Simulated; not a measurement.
# Sb3Hf2Cu, PBE: a self-consistent calculation at fixed positions

Program: an electronic-structure code (development build), plane waves with its own PAW datasets. The cell is a crystal's, with a point defect. It was generated, and needn't be a real material.

## Input

Lengths are in Å, energies in eV and positions fractional. Keys for the starting density, mixing and convergence are left out.

```yaml
crystal:
  lattice:
    - [4.01776, -0.043199, -0.014795]
    - [-0.043199, 3.795445, 0.024491]
    - [-0.032426, 0.053676, 8.515908]
  atoms:
    - { symbol: Sb, position: [0.517166, 0.543249, 0.976608] }
    - { symbol: Hf, position: [0.941248, 0.102658, 0.004421] }
    - { symbol: Cu, position: [0.018979, 0.560383, 0.740856] }
    - { symbol: Hf, position: [0.497726, 0.006169, 0.269525] }
    - { symbol: Sb, position: [0.031174, 0.487583, 0.401104] }
    - { symbol: Sb, position: [0.491411, 0.924855, 0.632239] }
kpoints:
  mp_grid: { grid: [5, 5, 2], shift: [0.5, 0.5, 0.5] }
magnetization:
  spin_polarized: false
scf:
  occupations: { method: fermi_dirac }
  lower_state_search: "off"
hamiltonian:
  pseudopotentials: { kind: paw }
  xc: pbe
basis:
  ecutwfc: 420
```

## Result

- Free energy: -57520.1913 eV per cell, -9586.6985 eV per atom (its zero depends on the PAW datasets)
- Energy extrapolated to zero smearing: -57520.1246 eV per cell
- Valence electrons: 116
- k-points at the start of the run: 25
- Spin: not polarised

Electrons near each atom are the smooth valence density's integral over a sphere (radii in Å: Sb 1.40, Hf 1.40, Cu 1.40). The spheres may overlap, only waves up to 11 Å⁻¹ are summed, and the values aren't ionic charges.

| Atom | Electrons |
|---|---|
| Sb 1 | 13.53 |
| Hf 2 | 24.28 |
| Cu 3 | 18.58 |
| Hf 4 | 24.00 |
| Sb 5 | 13.17 |
| Sb 6 | 13.09 |

Long-wave Fourier components of the smooth valence density, as its integral over the cell times exp(-iG·r), in electrons:

| h k l | d, Å | Re | Im |
|---|---|---|---|
| 0 0 1 | 8.515 | 13.5 | -2.56 |
| 0 0 2 | 4.258 | -2.44 | 4.70 |
| 1 0 0 | 4.017 | 3.77 | 3.65 |
| 0 1 0 | 3.795 | 9.66 | -0.11 |
| 1 0 -1 | 3.643 | 7.33 | -9.13 |
| 1 0 1 | 3.623 | 9.10 | 29.7 |
| 0 1 1 | 3.482 | -4.65 | -34.2 |
| 0 1 -1 | 3.450 | 17.2 | 11.2 |
| 1 0 -2 | 2.932 | 12.3 | 1.08 |
| 1 0 2 | 2.911 | 14.5 | 16.0 |
| 0 1 2 | 2.851 | 3.00 | -26.3 |
| 0 0 3 | 2.838 | 42.0 | 0.75 |
| 0 1 -2 | 2.815 | -4.94 | 0.00 |
| 1 -1 0 | 2.789 | -28.7 | 16.5 |

This state isn't known to be the ground state.
